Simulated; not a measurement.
# LuRh3Ce4Ge4, r2SCAN: a self-consistent calculation at fixed positions

Program: an electronic-structure code (development build), plane waves with its own PAW datasets. The cell is a crystal's, with a point defect. It was generated, and needn't be a real material.

## Input

Lengths are in Å, energies in eV and positions fractional. Keys for the starting density, mixing and convergence are left out.

```yaml
crystal:
  lattice:
    - [7.864512, 0.043823, 0.018912]
    - [0.026351, 4.529637, 0.030669]
    - [0.018128, 0.048891, 7.282624]
  atoms:
    - { symbol: Lu, position: [0.659295, 0.227237, 0.424341] }
    - { symbol: Rh, position: [0.85165, 0.762737, 0.930664] }
    - { symbol: Rh, position: [0.103628, 0.325284, 0.073933] }
    - { symbol: Rh, position: [0.33294, 0.755985, 0.558806] }
    - { symbol: Ce, position: [0.024205, 0.19223, 0.681547] }
    - { symbol: Ce, position: [0.520019, 0.736574, 0.162135] }
    - { symbol: Ce, position: [0.498993, 0.219196, 0.851603] }
    - { symbol: Ce, position: [0.020919, 0.740432, 0.311825] }
    - { symbol: Ge, position: [0.331343, 0.285312, 0.376194] }
    - { symbol: Ge, position: [0.236267, 0.801398, 0.899791] }
    - { symbol: Ge, position: [0.788547, 0.250056, 0.128468] }
    - { symbol: Ge, position: [0.719409, 0.744157, 0.589402] }
kpoints:
  mp_grid: { grid: [3, 4, 3], shift: [0.5, 0.5, 0.0] }
magnetization:
  spin_polarized: false
scf:
  occupations: { method: fermi_dirac }
  lower_state_search: standard
hamiltonian:
  pseudopotentials: { kind: paw }
  xc: r2scan
basis:
  ecutwfc: 500
```

## Result

- Free energy: -77566.6985 eV per cell, -6463.8915 eV per atom (its zero depends on the PAW datasets)
- Energy extrapolated to zero smearing: -77566.3952 eV per cell
- Valence electrons: 180
- k-points at the start of the run: 18
- Spin: not polarised

Electrons near each atom are the smooth valence density's integral over a sphere (radii in Å: Lu 1.40, Rh 1.40, Ce 1.40, Ge 1.40). The spheres may overlap, only waves up to 11 Å⁻¹ are summed, and the values aren't ionic charges.

| Atom | Electrons |
|---|---|
| Lu 1 | 23.39 |
| Rh 2 | 16.16 |
| Rh 3 | 16.28 |
| Rh 4 | 16.22 |
| Ce 5 | 9.32 |
| Ce 6 | 9.45 |
| Ce 7 | 9.33 |
| Ce 8 | 9.41 |
| Ge 9 | 13.11 |
| Ge 10 | 13.08 |
| Ge 11 | 13.32 |
| Ge 12 | 13.15 |

Long-wave Fourier components of the smooth valence density, as its integral over the cell times exp(-iG·r), in electrons:

| h k l | d, Å | Re | Im |
|---|---|---|---|
| 1 0 0 | 7.864 | -3.26 | 8.52 |
| 0 0 1 | 7.282 | -4.50 | -9.96 |
| 1 0 1 | 5.356 | 35.4 | -1.57 |
| 1 0 -1 | 5.330 | 21.3 | -7.35 |
| 0 1 0 | 4.529 | 2.10 | -4.89 |
| 1 1 0 | 3.944 | 7.25 | 8.64 |
| 2 0 0 | 3.932 | -26.5 | -3.51 |
| 1 -1 0 | 3.906 | -13.3 | -0.27 |
| 0 1 1 | 3.869 | -32.3 | 15.0 |
| 0 1 -1 | 3.823 | 27.0 | -3.98 |
| 0 0 2 | 3.641 | 30.5 | 7.34 |
| 1 1 1 | 3.489 | -2.74 | -11.7 |
| 2 0 1 | 3.467 | 2.05 | 2.37 |
| 1 -1 -1 | 3.455 | 1.19 | -3.87 |

This state isn't known to be the ground state.
